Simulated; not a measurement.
# C4Ca2, PBE: a self-consistent calculation at fixed positions

Program: an electronic-structure code (development build), plane waves with its own PAW datasets. The cell is a known structure type with other elements put in, at an estimated volume. It was generated, and needn't be a real material.

## Input

Lengths are in Å, energies in eV and positions fractional. Keys for the starting density, mixing and convergence are left out.

```yaml
crystal:
  lattice:
    - [3.41845, 2.167905, 0.0]
    - [3.41845, -2.167905, 0.0]
    - [2.207313, 0.0, -7.121885]
  atoms:
    - { symbol: C, position: [0.443, 0.113, 0.939] }
    - { symbol: C, position: [0.887, 0.557, 0.561] }
    - { symbol: C, position: [0.557, 0.887, 0.061] }
    - { symbol: C, position: [0.113, 0.443, 0.439] }
    - { symbol: Ca, position: [0.1833, 0.8167, 0.75] }
    - { symbol: Ca, position: [0.8167, 0.1833, 0.25] }
kpoints:
  mp_grid: { grid: [5, 5, 3], shift: [0.0, 0.0, 0.5] }
magnetization:
  spin_polarized: false
scf:
  occupations: { method: fermi_dirac }
  lower_state_search: "off"
hamiltonian:
  pseudopotentials: { kind: paw }
  xc: pbe
basis:
  ecutwfc: 420
```

## Result

- Free energy: -4635.9931 eV per cell, -772.6655 eV per atom (its zero depends on the PAW datasets)
- Energy extrapolated to zero smearing: -4635.9931 eV per cell
- Valence electrons: 36
- k-points at the start of the run: 24
- Spin: not polarised

Electrons near each atom are the smooth valence density's integral over a sphere (radii in Å: C 1.06, Ca 1.40). The spheres may overlap, only waves up to 11 Å⁻¹ are summed, and the values aren't ionic charges.

| Atom | Electrons |
|---|---|
| C 1 | 4.51 |
| C 2 | 4.51 |
| C 3 | 4.51 |
| C 4 | 4.51 |
| Ca 5 | 8.33 |
| Ca 6 | 8.33 |

Long-wave Fourier components of the smooth valence density, as its integral over the cell times exp(-iG·r), in electrons:

| h k l | d, Å | Re | Im |
|---|---|---|---|
| 0 1 0 | 3.612 | 4.05 | 0.00 |
| 1 0 0 | 3.612 | 4.05 | 0.00 |
| 0 0 2 | 3.561 | -4.79 | 0.00 |
| 0 1 1 | 3.458 | -2.09 | 0.00 |
| 1 0 1 | 3.458 | 2.09 | 0.00 |
| 1 1 0 | 3.265 | 1.95 | 0.00 |
| 0 1 -1 | 3.028 | 17.4 | 0.00 |
| 1 0 -1 | 3.028 | -17.4 | 0.00 |
| 1 1 2 | 2.866 | -19.2 | 0.00 |
| 0 1 2 | 2.773 | -1.55 | 0.00 |
| 1 0 2 | 2.773 | -1.55 | 0.00 |
| 0 1 -2 | 2.351 | -6.51 | 0.00 |
| 1 0 -2 | 2.351 | -6.51 | 0.00 |
| 1 -1 0 | 2.168 | -8.09 | 0.00 |

This state isn't known to be the ground state.
